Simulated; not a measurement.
# TaSe2Pb, PBE: a self-consistent calculation at fixed positions

Program: an electronic-structure code (development build), plane waves with its own PAW datasets. The cell is strained, with displaced atoms. It was generated, and needn't be a real material.

## Input

Lengths are in Å, energies in eV and positions fractional. Keys for the starting density, mixing and convergence are left out.

```yaml
crystal:
  lattice:
    - [3.438498, 0.052359, -0.082554]
    - [-1.673905, 3.048114, 0.047935]
    - [-0.224383, 0.020898, 9.44551]
  atoms:
    - { symbol: Ta, position: [0.281259, 0.618671, 0.522005] }
    - { symbol: Se, position: [0.029259, 0.054375, 0.299257] }
    - { symbol: Se, position: [0.068925, 0.05441, 0.704397] }
    - { symbol: Pb, position: [0.045428, 0.018068, 0.996671] }
kpoints:
  mp_grid: { grid: [6, 6, 2], shift: [0.0, 0.5, 0.5] }
magnetization:
  spin_polarized: false
scf:
  occupations: { method: methfessel_paxton, width: 0.1539 }
  lower_state_search: "off"
hamiltonian:
  pseudopotentials: { kind: paw }
  xc: pbe
basis:
  ecutwfc: 420
```

## Result

- Free energy: -32777.8475 eV per cell, -8194.4619 eV per atom (its zero depends on the PAW datasets)
- Energy extrapolated to zero smearing: -32777.8475 eV per cell
- Valence electrons: 59
- k-points at the start of the run: 36
- Spin: not polarised

Electrons near each atom are the smooth valence density's integral over a sphere (radii in Å: Ta 1.40, Se 1.40, Pb 1.40). The spheres may overlap, only waves up to 11 Å⁻¹ are summed, and the values aren't ionic charges.

| Atom | Electrons |
|---|---|
| Ta 1 | 10.97 |
| Se 2 | 14.92 |
| Se 3 | 15.21 |
| Pb 4 | 11.97 |

Long-wave Fourier components of the smooth valence density, as the integral over the cell of the density times exp(-iG·r), in electrons:

| h k l | d, Å | Re | Im |
|---|---|---|---|
| 0 0 1 | 9.437 | -7.91 | 2.00 |
| 0 0 2 | 4.719 | -2.65 | -1.64 |
| 0 0 3 | 3.146 | 19.2 | 2.70 |
| 0 1 0 | 3.073 | 23.4 | -3.80 |
| 1 0 0 | 3.037 | 26.6 | -15.2 |
| 1 -1 0 | 2.960 | 25.2 | 4.86 |
| 0 1 1 | 2.927 | 5.34 | -3.27 |
| 1 0 -1 | 2.925 | -1.16 | 6.63 |
| 0 1 -1 | 2.917 | 6.39 | -2.44 |
| 1 -1 -1 | 2.861 | 2.21 | -6.44 |
| 1 0 1 | 2.858 | 5.39 | 5.10 |
| 1 -1 1 | 2.790 | 5.57 | -6.46 |
| 1 0 -2 | 2.601 | -7.69 | -3.23 |
| 0 1 2 | 2.582 | -11.7 | 9.79 |

This state isn't known to be the ground state.
